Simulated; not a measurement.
# Ba2Zn2P2F2, r2SCAN: a self-consistent calculation at fixed positions

Program: an electronic-structure code (development build), plane waves with its own PAW datasets. The cell is strained, with displaced atoms. It was generated, and needn't be a real material.

## Input

Lengths are in Å, energies in eV and positions fractional. Keys for the starting density, mixing and convergence are left out.

```yaml
crystal:
  lattice:
    - [4.219918, 0.017833, 0.058046]
    - [0.017833, 4.195412, -0.005669]
    - [0.13208, -0.012899, 9.970877]
  atoms:
    - { symbol: Ba, position: [0.238099, 0.25893, 0.338938] }
    - { symbol: Ba, position: [0.74758, 0.741031, 0.668121] }
    - { symbol: Zn, position: [0.255664, 0.765693, 0.00271] }
    - { symbol: Zn, position: [0.747263, 0.25678, 0.013378] }
    - { symbol: P, position: [0.76078, 0.732155, 0.14574] }
    - { symbol: P, position: [0.267965, 0.249603, 0.845494] }
    - { symbol: F, position: [0.252602, 0.734214, 0.505852] }
    - { symbol: F, position: [0.742239, 0.255073, 0.497189] }
kpoints:
  mp_grid: { grid: [4, 4, 2], shift: [0.0, 0.5, 0.0] }
magnetization:
  spin_polarized: false
scf:
  occupations: { method: fermi_dirac }
  lower_state_search: "off"
hamiltonian:
  pseudopotentials: { kind: paw }
  xc: r2scan
basis:
  ecutwfc: 500
```

## Result

- Free energy: -21728.7925 eV per cell, -2716.0991 eV per atom (its zero depends on the PAW datasets)
- Energy extrapolated to zero smearing: -21728.7924 eV per cell
- Valence electrons: 68
- k-points at the start of the run: 16
- Spin: not polarised

Electrons near each atom are the smooth valence density's integral over a sphere (radii in Å: Ba 1.40, Zn 1.40, P 1.39, F 0.96). The spheres may overlap, only waves up to 11 Å⁻¹ are summed, and the values aren't ionic charges.

| Atom | Electrons |
|---|---|
| Ba 1 | 7.33 |
| Ba 2 | 7.32 |
| Zn 3 | 11.17 |
| Zn 4 | 11.20 |
| P 5 | 4.55 |
| P 6 | 4.43 |
| F 7 | 6.74 |
| F 8 | 6.74 |

Long-wave Fourier components of the smooth valence density, as its integral over the cell times exp(-iG·r), in electrons:

| h k l | d, Å | Re | Im |
|---|---|---|---|
| 0 0 1 | 9.968 | 5.62 | -0.64 |
| 0 0 2 | 4.984 | 25.1 | -2.14 |
| 1 0 0 | 4.219 | -0.76 | 0.03 |
| 0 1 0 | 4.195 | -1.24 | -0.08 |
| 1 0 1 | 3.923 | -3.34 | -0.52 |
| 0 1 -1 | 3.871 | 6.35 | 0.06 |
| 0 1 1 | 3.863 | -3.47 | 0.58 |
| 1 0 -1 | 3.848 | 2.64 | 1.06 |
| 0 0 3 | 3.323 | 9.62 | -3.21 |
| 1 0 2 | 3.264 | 10.7 | -0.24 |
| 0 1 -2 | 3.214 | -10.2 | -0.34 |
| 0 1 2 | 3.205 | 10.1 | 0.26 |
| 1 0 -2 | 3.178 | -11.9 | -0.20 |
| 1 1 0 | 2.987 | 17.4 | -0.98 |

This state isn't known to be the ground state.
